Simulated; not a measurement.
# SnAuMg, a composed functional: a self-consistent calculation at fixed positions

Program: an electronic-structure code (development build), plane waves with its own PAW datasets. The cell matches entry 7209392 of the Crystallography Open Database, at 1.030 times its volume per atom.

## Input

Lengths are in Å, energies in eV and positions fractional. Keys for the starting density, mixing and convergence are left out.

```yaml
crystal:
  lattice:
    - [0.0, 3.236758, 3.236758]
    - [3.236758, 0.0, 3.236758]
    - [3.236758, 3.236758, 0.0]
  atoms:
    - { symbol: Sn, position: [0.0, 0.0, 0.0] }
    - { symbol: Au, position: [0.25, 0.25, 0.25] }
    - { symbol: Mg, position: [0.5, 0.5, 0.5] }
kpoints:
  mp_grid: { grid: [5, 5, 5], shift: [0.0, 0.0, 0.0] }
magnetization:
  spin_polarized: false
scf:
  occupations: { method: tetrahedron }
  lower_state_search: "off"
hamiltonian:
  pseudopotentials: { kind: paw }
  xc: { exchange: { pbe: 0.71, rpw86: 0.29 }, correlation: lda }
basis:
  ecutwfc: 420
```

## Result

- Free energy: -21301.0340 eV per cell, -7100.3447 eV per atom (its zero depends on the PAW datasets)
- Valence electrons: 43
- k-points at the start of the run: 10
- Spin: not polarised

Electrons near each atom are the smooth valence density's integral over a sphere (radii in Å: Sn 1.40, Au 1.40, Mg 1.40). The spheres may overlap, only waves up to 11 Å⁻¹ are summed, and the values aren't ionic charges.

| Atom | Electrons |
|---|---|
| Sn 1 | 12.34 |
| Au 2 | 18.03 |
| Mg 3 | 8.92 |

Long-wave Fourier components of the smooth valence density, as its integral over the cell times exp(-iG·r), in electrons:

| h k l | d, Å | Re | Im |
|---|---|---|---|
| 0 1 0 | 3.737 | 1.90 | -13.8 |
| 1 0 0 | 3.737 | 1.90 | -13.8 |
| 1 1 1 | 3.737 | 1.90 | 13.8 |
| 0 0 1 | 3.737 | 1.90 | -13.8 |
| 1 1 0 | 3.237 | 3.51 | 0.00 |
| 0 1 1 | 3.237 | 3.51 | 0.00 |
| 1 0 1 | 3.237 | 3.51 | 0.00 |
| 1 -1 0 | 2.289 | 21.0 | 0.00 |
| 0 1 -1 | 2.289 | 21.0 | 0.00 |
| 1 0 -1 | 2.289 | 21.0 | 0.00 |
| 1 2 1 | 2.289 | 21.0 | 0.00 |
| 2 1 1 | 2.289 | 21.0 | 0.00 |
| 1 1 2 | 2.289 | 21.0 | 0.00 |
| 0 2 1 | 1.952 | -0.62 | 6.65 |

This state isn't known to be the ground state.
